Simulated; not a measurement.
# Sc2B2O8, a composed functional: a self-consistent calculation at fixed positions

Program: an electronic-structure code (development build), plane waves with its own PAW datasets. The cell is a known structure type with other elements put in, at an estimated volume. It was generated, and needn't be a real material.

## Input

Lengths are in Å, energies in eV and positions fractional. Keys for the starting density, mixing and convergence are left out.

```yaml
crystal:
  lattice:
    - [-3.222395, 3.222395, 2.839645]
    - [3.222395, -3.222395, 2.839645]
    - [3.222395, 3.222395, -2.839645]
  atoms:
    - { symbol: Sc, position: [0.875, 0.125, 0.75] }
    - { symbol: Sc, position: [0.125, 0.875, 0.25] }
    - { symbol: B, position: [0.625, 0.375, 0.25] }
    - { symbol: B, position: [0.375, 0.625, 0.75] }
    - { symbol: O, position: [0.2706, 0.1994, 0.0712] }
    - { symbol: O, position: [0.1994, 0.6282, 0.9288] }
    - { symbol: O, position: [0.6282, 0.1994, 0.4288] }
    - { symbol: O, position: [0.1994, 0.2706, 0.5712] }
    - { symbol: O, position: [0.7294, 0.8006, 0.9288] }
    - { symbol: O, position: [0.8006, 0.7294, 0.4288] }
    - { symbol: O, position: [0.3718, 0.8006, 0.5712] }
    - { symbol: O, position: [0.8006, 0.3718, 0.0712] }
kpoints:
  mp_grid: { grid: [4, 4, 4], shift: [0.5, 0.5, 0.5] }
magnetization:
  spin_polarized: false
scf:
  occupations: { method: fermi_dirac }
  lower_state_search: "off"
hamiltonian:
  pseudopotentials: { kind: paw }
  xc: { exchange: r2scan, correlation: pbesol }
basis:
  ecutwfc: 500
```

## Result

- Free energy: -9167.2021 eV per cell, -763.9335 eV per atom (its zero depends on the PAW datasets)
- Energy extrapolated to zero smearing: -9166.9886 eV per cell
- Valence electrons: 76
- k-points at the start of the run: 11
- Spin: not polarised

Electrons near each atom are the smooth valence density's integral over a sphere (radii in Å: Sc 1.40, B 1.15, O 0.95). The spheres may overlap, only waves up to 11 Å⁻¹ are summed, and the values aren't ionic charges.

| Atom | Electrons |
|---|---|
| Sc 1 | 10.02 |
| Sc 2 | 10.02 |
| B 3 | 4.39 |
| B 4 | 4.39 |
| O 5 | 5.72 |
| O 6 | 5.72 |
| O 7 | 5.72 |
| O 8 | 5.72 |
| O 9 | 5.72 |
| O 10 | 5.72 |
| O 11 | 5.72 |
| O 12 | 5.72 |

Long-wave Fourier components of the smooth valence density, as its integral over the cell times exp(-iG·r), in electrons:

| h k l | d, Å | Re | Im |
|---|---|---|---|
| 0 1 0 | 4.261 | 6.65 | 0.00 |
| 0 1 -1 | 4.261 | -6.65 | 0.00 |
| 1 0 0 | 4.261 | 6.65 | 0.00 |
| 1 0 -1 | 4.261 | 6.65 | 0.00 |
| 1 -1 1 | 3.222 | -22.6 | 0.00 |
| 1 -1 -1 | 3.222 | 22.6 | 0.00 |
| 0 1 1 | 2.570 | -3.13 | 0.00 |
| 0 1 -2 | 2.570 | 3.13 | 0.00 |
| 1 0 1 | 2.570 | 3.13 | 0.00 |
| 1 0 -2 | 2.570 | 3.13 | 0.00 |
| 1 -2 0 | 2.570 | 3.13 | 0.00 |
| 1 -2 1 | 2.570 | 3.13 | 0.00 |
| 2 -1 0 | 2.570 | 3.13 | 0.00 |
| 2 -1 -1 | 2.570 | -3.13 | 0.00 |

This state isn't known to be the ground state.
